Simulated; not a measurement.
# CuCs2F6Mo, PBE with spin-orbit coupling: a self-consistent calculation at fixed positions

Program: an electronic-structure code (development build), plane waves with its own PAW datasets. The cell is a known structure type with other elements put in, then strained and with its atoms displaced. It was generated, and needn't be a real material.

## Input

Lengths are in Å, energies in eV and positions fractional. Keys for the starting density, mixing and convergence are left out.

```yaml
crystal:
  lattice:
    - [0.058157, 4.479102, 4.496377]
    - [4.627059, -0.040954, 4.595488]
    - [4.570169, 4.521323, 0.015937]
  atoms:
    - { symbol: Cu, position: [0.494074, 0.523039, 0.50202] }
    - { symbol: Cs, position: [0.253429, 0.236398, 0.25249] }
    - { symbol: Cs, position: [0.722941, 0.754143, 0.758008] }
    - { symbol: F, position: [0.790675, 0.224583, 0.213945] }
    - { symbol: F, position: [0.218283, 0.76492, 0.233586] }
    - { symbol: F, position: [0.227495, 0.748574, 0.790339] }
    - { symbol: F, position: [0.82852, 0.185685, 0.784035] }
    - { symbol: F, position: [0.23302, 0.224686, 0.749759] }
    - { symbol: F, position: [0.796005, 0.804373, 0.212359] }
    - { symbol: Mo, position: [0.994107, 0.011573, 0.0167] }
kpoints:
  mp_grid: { grid: [4, 4, 4], shift: [0.5, 0.0, 0.0] }
magnetization:
  noncollinear: true
  spin_orbit: true
scf:
  occupations: { method: fermi_dirac }
hamiltonian:
  pseudopotentials: { kind: paw_fr }
  xc: pbe
basis:
  ecutwfc: 420
```

## Result

- Free energy: -27785.8284 eV per cell, -2778.5828 eV per atom (its zero depends on the PAW datasets)
- Energy extrapolated to zero smearing: -27785.6212 eV per cell
- Valence electrons: 93
- k-points at the start of the run: 32
- Spin: spinor wavefunctions, with every site's spin moment under 0.01 μB

Electrons near each atom are the smooth valence density's integral over a sphere (radii in Å: Cu 1.40, Cs 1.40, F 0.96, Mo 1.40). The spheres may overlap, only waves up to 11 Å⁻¹ are summed, and the values aren't ionic charges.

| Atom | Electrons |
|---|---|
| Cu 1 | 17.97 |
| Cs 2 | 6.70 |
| Cs 3 | 6.70 |
| F 4 | 6.75 |
| F 5 | 6.71 |
| F 6 | 6.66 |
| F 7 | 6.78 |
| F 8 | 6.69 |
| F 9 | 6.77 |
| Mo 10 | 13.58 |

Long-wave Fourier components of the smooth valence density, as its integral over the cell times exp(-iG·r), in electrons:

| h k l | d, Å | Re | Im |
|---|---|---|---|
| 0 1 0 | 5.321 | 2.02 | 2.06 |
| 1 1 1 | 5.257 | 3.15 | 0.15 |
| 0 0 1 | 5.234 | 0.61 | -0.82 |
| 1 0 0 | 5.168 | 2.12 | -1.49 |
| 0 1 1 | 4.568 | 29.1 | -3.63 |
| 1 1 0 | 4.536 | 30.3 | -0.76 |
| 1 0 1 | 4.520 | 30.8 | 0.93 |
| 1 2 1 | 3.260 | 20.3 | -3.42 |
| 0 1 -1 | 3.232 | 20.6 | -0.14 |
| 1 1 2 | 3.214 | 19.7 | -2.04 |
| 1 -1 0 | 3.212 | 21.1 | 8.22 |
| 1 0 -1 | 3.179 | 19.8 | 4.23 |
| 2 1 1 | 3.173 | 21.9 | 1.64 |
| 0 2 1 | 2.774 | -3.98 | 2.39 |

A later search on this cell and these settings reached a state 79 meV per atom lower, so the state above isn't the ground state.
